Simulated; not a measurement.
# V2Ca5N6, PBE: a self-consistent calculation at fixed positions

Program: an electronic-structure code (development build), plane waves with its own PAW datasets. The cell is a crystal's, with a point defect. It was generated, and needn't be a real material.

## Input

Lengths are in Å, energies in eV and positions fractional. Keys for the starting density, mixing and convergence are left out.

```yaml
crystal:
  lattice:
    - [6.838418, 0.056943, -0.062629]
    - [0.04293, 5.107972, 0.07571]
    - [1.257997, 0.109569, 6.631087]
  atoms:
    - { symbol: V, position: [0.801824, 0.243639, 0.303311] }
    - { symbol: V, position: [0.198517, 0.744179, 0.68559] }
    - { symbol: Ca, position: [0.399854, 0.252642, 0.881663] }
    - { symbol: Ca, position: [0.61151, 0.770098, 0.10782] }
    - { symbol: Ca, position: [0.902435, 0.259582, 0.8311] }
    - { symbol: Ca, position: [0.091098, 0.73798, 0.163316] }
    - { symbol: Ca, position: [0.330494, 0.234373, 0.401424] }
    - { symbol: "N", position: [0.614299, 0.265984, 0.134418] }
    - { symbol: "N", position: [0.379972, 0.764723, 0.859405] }
    - { symbol: "N", position: [0.317379, 0.731912, 0.420275] }
    - { symbol: "N", position: [0.685081, 0.247221, 0.573456] }
    - { symbol: "N", position: [0.930895, 0.745949, 0.811535] }
    - { symbol: "N", position: [0.051252, 0.249318, 0.198296] }
kpoints:
  mp_grid: { grid: [3, 4, 3], shift: [0.5, 0.0, 0.5] }
magnetization:
  spin_polarized: false
scf:
  occupations: { method: fermi_dirac }
  lower_state_search: "off"
hamiltonian:
  pseudopotentials: { kind: paw }
  xc: pbe
basis:
  ecutwfc: 420
```

## Result

- Free energy: -17222.4640 eV per cell, -1324.8049 eV per atom (its zero depends on the PAW datasets)
- Energy extrapolated to zero smearing: -17222.3605 eV per cell
- Valence electrons: 106
- k-points at the start of the run: 19
- Spin: not polarised

Electrons near each atom are the smooth valence density's integral over a sphere (radii in Å: V 1.40, Ca 1.40, N 1.02). The spheres may overlap, only waves up to 11 Å⁻¹ are summed, and the values aren't ionic charges.

| Atom | Electrons |
|---|---|
| V 1 | 13.37 |
| V 2 | 13.10 |
| Ca 3 | 8.51 |
| Ca 4 | 8.49 |
| Ca 5 | 8.50 |
| Ca 6 | 8.51 |
| Ca 7 | 8.53 |
| N 8 | 4.86 |
| N 9 | 4.76 |
| N 10 | 4.78 |
| N 11 | 4.67 |
| N 12 | 4.70 |
| N 13 | 4.90 |

Long-wave Fourier components of the smooth valence density, as its integral over the cell times exp(-iG·r), in electrons:

| h k l | d, Å | Re | Im |
|---|---|---|---|
| 1 0 0 | 6.730 | 1.87 | -6.28 |
| 0 0 1 | 6.640 | 7.12 | -4.66 |
| 1 0 1 | 5.210 | 11.2 | 8.28 |
| 0 1 0 | 5.106 | -0.01 | -7.74 |
| 1 0 -1 | 4.357 | -10.9 | 5.10 |
| 0 1 1 | 4.107 | -12.1 | 4.77 |
| 1 1 0 | 4.089 | 20.6 | 4.38 |
| 1 -1 0 | 4.046 | -23.6 | -2.96 |
| 0 1 -1 | 3.990 | 11.7 | 6.40 |
| 1 1 1 | 3.707 | -13.3 | 0.59 |
| 1 -1 1 | 3.590 | 13.0 | -1.04 |
| 2 0 0 | 3.365 | -8.73 | 5.81 |
| 1 -1 -1 | 3.335 | 1.68 | 4.81 |
| 0 0 2 | 3.320 | -17.6 | 5.19 |

This state isn't known to be the ground state.
